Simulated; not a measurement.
# Ga2Si2O7, r2SCAN: a self-consistent calculation at fixed positions

Program: an electronic-structure code (development build), plane waves with its own PAW datasets. The cell is a known structure type with other elements put in, then strained and with its atoms displaced. It was generated, and needn't be a real material.

## Input

Lengths are in Å, energies in eV and positions fractional. Keys for the starting density, mixing and convergence are left out.

```yaml
crystal:
  lattice:
    - [3.114704, 4.153539, 0.005802]
    - [3.24668, -4.255174, -0.03495]
    - [1.032127, -0.037896, -4.526129]
  atoms:
    - { symbol: Ga, position: [0.294647, 0.726327, 0.967373] }
    - { symbol: Ga, position: [0.652651, 0.281352, 0.022865] }
    - { symbol: Si, position: [0.239592, 0.227528, 0.601544] }
    - { symbol: Si, position: [0.779998, 0.792825, 0.405218] }
    - { symbol: O, position: [0.034568, 0.996929, 0.502262] }
    - { symbol: O, position: [0.331256, 0.383058, 0.287546] }
    - { symbol: O, position: [0.602198, 0.672331, 0.681489] }
    - { symbol: O, position: [0.386916, 0.079692, 0.741443] }
    - { symbol: O, position: [0.939723, 0.598682, 0.206266] }
    - { symbol: O, position: [0.608174, 0.910241, 0.216759] }
    - { symbol: O, position: [0.028573, 0.344168, 0.792238] }
kpoints:
  mp_grid: { grid: [4, 4, 4], shift: [0.0, 0.0, 0.0] }
magnetization:
  spin_polarized: false
scf:
  occupations: { method: tetrahedron }
  lower_state_search: "off"
hamiltonian:
  pseudopotentials: { kind: paw }
  xc: r2scan
basis:
  ecutwfc: 500
```

## Result

- Free energy: -12841.9044 eV per cell, -1167.4459 eV per atom (its zero depends on the PAW datasets)
- Valence electrons: 76
- k-points at the start of the run: 36
- Spin: not polarised

Electrons near each atom are the smooth valence density's integral over a sphere (radii in Å: Ga 1.40, Si 1.40, O 0.95). The spheres may overlap, only waves up to 11 Å⁻¹ are summed, and the values aren't ionic charges.

| Atom | Electrons |
|---|---|
| Ga 1 | 12.18 |
| Ga 2 | 11.88 |
| Si 3 | 9.44 |
| Si 4 | 8.27 |
| O 5 | 6.09 |
| O 6 | 5.91 |
| O 7 | 6.01 |
| O 8 | 6.09 |
| O 9 | 5.75 |
| O 10 | 5.95 |
| O 11 | 5.83 |

Long-wave Fourier components of the smooth valence density, as its integral over the cell times exp(-iG·r), in electrons:

| h k l | d, Å | Re | Im |
|---|---|---|---|
| 0 1 0 | 5.056 | -2.03 | 0.23 |
| 1 0 0 | 4.919 | -8.11 | -3.33 |
| 0 0 1 | 4.521 | 12.2 | 0.57 |
| 1 -1 0 | 4.203 | -6.30 | 0.14 |
| 0 1 1 | 3.743 | -5.44 | 2.13 |
| 1 0 1 | 3.662 | -2.57 | 0.06 |
| 1 1 0 | 3.097 | 1.22 | -1.02 |
| 1 -1 -1 | 3.093 | -23.4 | -1.01 |
| 0 1 -1 | 3.090 | -9.63 | -3.52 |
| 1 0 -1 | 3.072 | -14.1 | 1.27 |
| 1 -1 1 | 3.064 | -25.5 | -2.34 |
| 1 1 1 | 2.877 | 25.8 | 5.59 |
| 1 -2 0 | 2.581 | 11.1 | -0.49 |
| 0 2 0 | 2.528 | -10.4 | 1.77 |

This state isn't known to be the ground state.
